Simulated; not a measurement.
# IrNi, HSE06: a self-consistent calculation at fixed positions

Program: an electronic-structure code (development build), plane waves with its own PAW datasets. The cell is a known structure type with other elements put in, then strained and with its atoms displaced. It was generated, and needn't be a real material.

## Input

Lengths are in Å, energies in eV and positions fractional. Keys for the starting density, mixing and convergence are left out.

```yaml
crystal:
  lattice:
    - [2.631256, -0.010425, -0.003152]
    - [-0.010425, 2.618638, -0.018467]
    - [-0.004316, -0.025281, 3.57418]
  atoms:
    - { symbol: Ir, position: [0.502225, 0.505269, 0.507258], spin: 1.0 }
    - { symbol: Ni, position: [0.025364, 0.98185, 0.034411], spin: -2.0 }
kpoints:
  mp_grid: { grid: [7, 7, 5], shift: [0, 0, 0] }
magnetization:
  spin_polarized: true
scf:
  occupations: { method: fermi_dirac }
hamiltonian:
  pseudopotentials: { kind: paw }
  xc: hse06
basis:
  ecutwfc: 420
```

## Result

- Free energy: -17774.4048 eV per cell, -8887.2024 eV per atom (its zero depends on the PAW datasets)
- Energy extrapolated to zero smearing: -17774.3901 eV per cell
- Valence electrons: 35
- k-points at the start of the run: 123
- Spin: collinear
- Total spin moment of the cell: about -2.1 μB

Electrons near each atom are the smooth valence density's integral over a sphere (radii in Å: Ir 1.40, Ni 1.38). The spheres may overlap, only waves up to 11 Å⁻¹ are summed, and the values aren't ionic charges. The spin moments are the program's own, from other spheres that don't overlap.

| Atom | Electrons | Spin moment, μB |
|---|---|---|
| Ir 1 | 16.31 | -1.00 |
| Ni 2 | 18.10 | -1.22 |

Long-wave Fourier components of the smooth valence density, as its integral over the cell times exp(-iG·r), in electrons:

| h k l | d, Å | Re | Im |
|---|---|---|---|
| 0 0 1 | 3.574 | 2.76 | -2.62 |
| 1 0 0 | 2.631 | 3.93 | -1.90 |
| 0 1 0 | 2.618 | 4.02 | 1.73 |
| 0 1 -1 | 2.127 | 16.7 | 3.64 |
| 1 0 -1 | 2.121 | 17.2 | 0.82 |
| 1 0 1 | 2.116 | 16.4 | -4.38 |
| 0 1 1 | 2.098 | 16.9 | -1.59 |
| 1 -1 0 | 1.863 | 14.5 | -2.57 |
| 1 1 0 | 1.849 | 14.7 | -0.67 |
| 0 0 2 | 1.787 | 13.0 | -4.35 |
| 1 -1 1 | 1.658 | 3.97 | -4.03 |
| 1 1 -1 | 1.650 | 4.88 | 1.49 |
| 1 -1 -1 | 1.647 | 5.00 | -0.74 |
| 1 1 1 | 1.634 | 4.73 | -1.90 |

This state isn't known to be the ground state.
